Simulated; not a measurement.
# YSi2Ru3, a composed functional: a self-consistent calculation at fixed positions

Program: an electronic-structure code (development build), plane waves with its own PAW datasets. The cell is a known structure type with other elements put in, at an estimated volume. It was generated, and needn't be a real material.

## Input

Lengths are in Å, energies in eV and positions fractional. Keys for the starting density, mixing and convergence are left out.

```yaml
crystal:
  lattice:
    - [5.78694, 0.0, 0.0]
    - [-2.89347, 5.011642, 0.0]
    - [0.0, 0.0, 3.197018]
  atoms:
    - { symbol: "Y", position: [0.0, 0.0, 0.0] }
    - { symbol: Si, position: [0.3333, 0.6667, 0.0] }
    - { symbol: Si, position: [0.6666, 0.3333, 0.0] }
    - { symbol: Ru, position: [0.5, 0.0, 0.5] }
    - { symbol: Ru, position: [0.5, 0.5, 0.5] }
    - { symbol: Ru, position: [0.0, 0.5, 0.5] }
kpoints:
  mp_grid: { grid: [4, 4, 6], shift: [0.0, 0.0, 0.0] }
magnetization:
  spin_polarized: false
scf:
  occupations: { method: gaussian, width: 0.2255 }
  lower_state_search: "off"
hamiltonian:
  pseudopotentials: { kind: paw }
  xc: { exchange: r2scan, correlation: pbe }
basis:
  ecutwfc: 500
```

## Result

- Free energy: -22811.2385 eV per cell, -3801.8731 eV per atom (its zero depends on the PAW datasets)
- Energy extrapolated to zero smearing: -22811.2161 eV per cell
- Valence electrons: 67
- k-points at the start of the run: 28
- Spin: not polarised

Electrons near each atom are the smooth valence density's integral over a sphere (radii in Å: Y 1.40, Si 1.40, Ru 1.40). The spheres may overlap, only waves up to 11 Å⁻¹ are summed, and the values aren't ionic charges.

| Atom | Electrons |
|---|---|
| Y 1 | 8.76 |
| Si 2 | 4.56 |
| Si 3 | 4.56 |
| Ru 4 | 15.62 |
| Ru 5 | 15.62 |
| Ru 6 | 15.62 |

Long-wave Fourier components of the smooth valence density, as its integral over the cell times exp(-iG·r), in electrons:

| h k l | d, Å | Re | Im |
|---|---|---|---|
| 0 1 0 | 5.012 | -7.76 | 0.00 |
| 1 0 0 | 5.012 | -7.77 | 0.00 |
| 1 -1 0 | 5.012 | -7.77 | 0.00 |
| 0 0 1 | 3.197 | -22.7 | 0.00 |
| 1 1 0 | 2.893 | -2.64 | 0.00 |
| 1 -2 0 | 2.893 | -2.64 | 0.00 |
| 2 -1 0 | 2.893 | -2.65 | 0.00 |
| 0 1 1 | 2.695 | 12.5 | 0.00 |
| 0 1 -1 | 2.695 | 12.5 | 0.00 |
| 1 0 1 | 2.695 | 12.5 | 0.00 |
| 1 0 -1 | 2.695 | 12.5 | 0.00 |
| 1 -1 1 | 2.695 | 12.5 | 0.00 |
| 1 -1 -1 | 2.695 | 12.5 | 0.00 |
| 0 2 0 | 2.506 | 27.4 | 0.00 |

This state isn't known to be the ground state.
